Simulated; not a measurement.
# Ag4Na2, PBEsol: a self-consistent calculation at fixed positions

Program: an electronic-structure code (development build), plane waves with its own PAW datasets. The cell is a known structure type with other elements put in, at an estimated volume, with no exact symmetry. It was generated, and needn't be a real material.

## Input

Lengths are in Å, energies in eV and positions fractional. Keys for the starting density, mixing and convergence are left out.

```yaml
crystal:
  lattice:
    - [0.00990348, 4.06306014, 4.15436831]
    - [4.03051102, 0.01986161, 4.14440917]
    - [4.06786717, 4.09045816, -0.01749453]
  atoms:
    - { symbol: Ag, position: [0.634711, 0.61987, 0.641803] }
    - { symbol: Ag, position: [0.121851, 0.635423, 0.631639] }
    - { symbol: Ag, position: [0.604082, 0.648354, 0.100516] }
    - { symbol: Ag, position: [0.644237, 0.056238, 0.67374] }
    - { symbol: Na, position: [0.983667, 0.030296, 0.954232] }
    - { symbol: Na, position: [0.226762, 0.271262, 0.237358] }
kpoints:
  mp_grid: { grid: [4, 4, 4], shift: [0.5, 0.0, 0.5] }
magnetization:
  spin_polarized: false
scf:
  occupations: { method: fermi_dirac }
  lower_state_search: "off"
hamiltonian:
  pseudopotentials: { kind: paw }
  xc: pbesol
basis:
  ecutwfc: 420
```

## Result

- Free energy: -33039.9751 eV per cell, -5506.6625 eV per atom (its zero depends on the PAW datasets)
- Energy extrapolated to zero smearing: -33039.9395 eV per cell
- Valence electrons: 94
- k-points at the start of the run: 32
- Spin: not polarised

Electrons near each atom are the smooth valence density's integral over a sphere (radii in Å: Ag 1.40, Na 1.40). The spheres may overlap, only waves up to 11 Å⁻¹ are summed, and the values aren't ionic charges.

| Atom | Electrons |
|---|---|
| Ag 1 | 18.05 |
| Ag 2 | 18.04 |
| Ag 3 | 18.11 |
| Ag 4 | 18.16 |
| Na 5 | 8.26 |
| Na 6 | 8.23 |

Long-wave Fourier components of the smooth valence density, as its integral over the cell times exp(-iG·r), in electrons:

| h k l | d, Å | Re | Im |
|---|---|---|---|
| 0 0 1 | 4.753 | -7.32 | 23.4 |
| 1 1 1 | 4.727 | -13.5 | -15.4 |
| 1 0 0 | 4.710 | -12.8 | 16.3 |
| 0 1 0 | 4.695 | -10.1 | 21.1 |
| 1 1 0 | 4.158 | -4.64 | -1.48 |
| 1 0 1 | 4.067 | -13.0 | 2.11 |
| 0 1 1 | 4.044 | -4.71 | 1.11 |
| 0 1 -1 | 2.910 | 15.9 | -7.63 |
| 1 0 -1 | 2.909 | 12.8 | 1.58 |
| 2 1 1 | 2.905 | 12.4 | 8.56 |
| 1 2 1 | 2.889 | 14.2 | -6.12 |
| 1 1 2 | 2.884 | 12.4 | -1.65 |
| 1 -1 0 | 2.851 | 13.8 | 11.2 |
| 1 1 -1 | 2.504 | 21.6 | -19.6 |

This state isn't known to be the ground state.
